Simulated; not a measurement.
# YF2, PBE0: a self-consistent calculation at fixed positions

Program: an electronic-structure code (development build), plane waves with its own PAW datasets. The system is an isolated atom, molecule or cluster in a periodic box.

## Input

Lengths are in Å, energies in eV and positions fractional. Keys for the starting density, mixing and convergence are left out.

```yaml
crystal:
  lattice:
    - [7.349085, 0.0, 0.0]
    - [0.0, 11.105924, 0.0]
    - [0.0, 0.0, 9.342807]
  atoms:
    - { symbol: "Y", position: [0.495201353, 0.50120932, 0.500509315] }
    - { symbol: F, position: [0.489058252, 0.676377175, 0.384694924] }
    - { symbol: F, position: [0.510941748, 0.323622825, 0.615305076] }
kpoints:
  mp_grid: { grid: [1, 1, 1], shift: [0, 0, 0] }
magnetization:
  spin_polarized: false
scf:
  occupations: { method: fermi_dirac }
hamiltonian:
  pseudopotentials: { kind: paw }
  xc: pbe0
basis:
  ecutwfc: 420
```

## Result

- Free energy: -5467.6036 eV per cell, -1822.5345 eV per atom (its zero depends on the PAW datasets)
- Valence electrons: 25
- k-points at the start of the run: 1
- Spin: not polarised

Electrons near each atom are the smooth valence density's integral over a sphere (radii in Å: Y 1.40, F 0.96). The spheres may overlap, only waves up to 11 Å⁻¹ are summed, and the values aren't ionic charges.

| Atom | Electrons |
|---|---|
| Y 1 | 8.56 |
| F 2 | 6.67 |
| F 3 | 6.67 |

Long-wave Fourier components of the smooth valence density, as its integral over the cell times exp(-iG·r), in electrons:

| h k l | d, Å | Re | Im |
|---|---|---|---|
| 0 1 0 | 11.106 | -15.9 | 0.07 |
| 0 0 1 | 9.343 | -20.0 | 0.03 |
| 1 0 0 | 7.349 | -22.8 | -0.26 |
| 0 1 1 | 7.149 | 21.8 | -0.09 |
| 0 1 -1 | 7.149 | 4.90 | -0.03 |
| 1 1 0 | 6.129 | 15.2 | 0.19 |
| 1 -1 0 | 6.129 | 13.5 | 0.31 |
| 1 0 1 | 5.776 | 17.7 | 0.21 |
| 1 0 -1 | 5.776 | 18.9 | 0.27 |
| 0 2 0 | 5.553 | -0.35 | -0.12 |
| 1 1 1 | 5.125 | -20.5 | -0.15 |
| 1 1 -1 | 5.125 | -5.00 | -0.20 |
| 1 -1 1 | 5.125 | -3.20 | -0.26 |
| 1 -1 -1 | 5.125 | -19.8 | -0.31 |

This state isn't known to be the ground state.
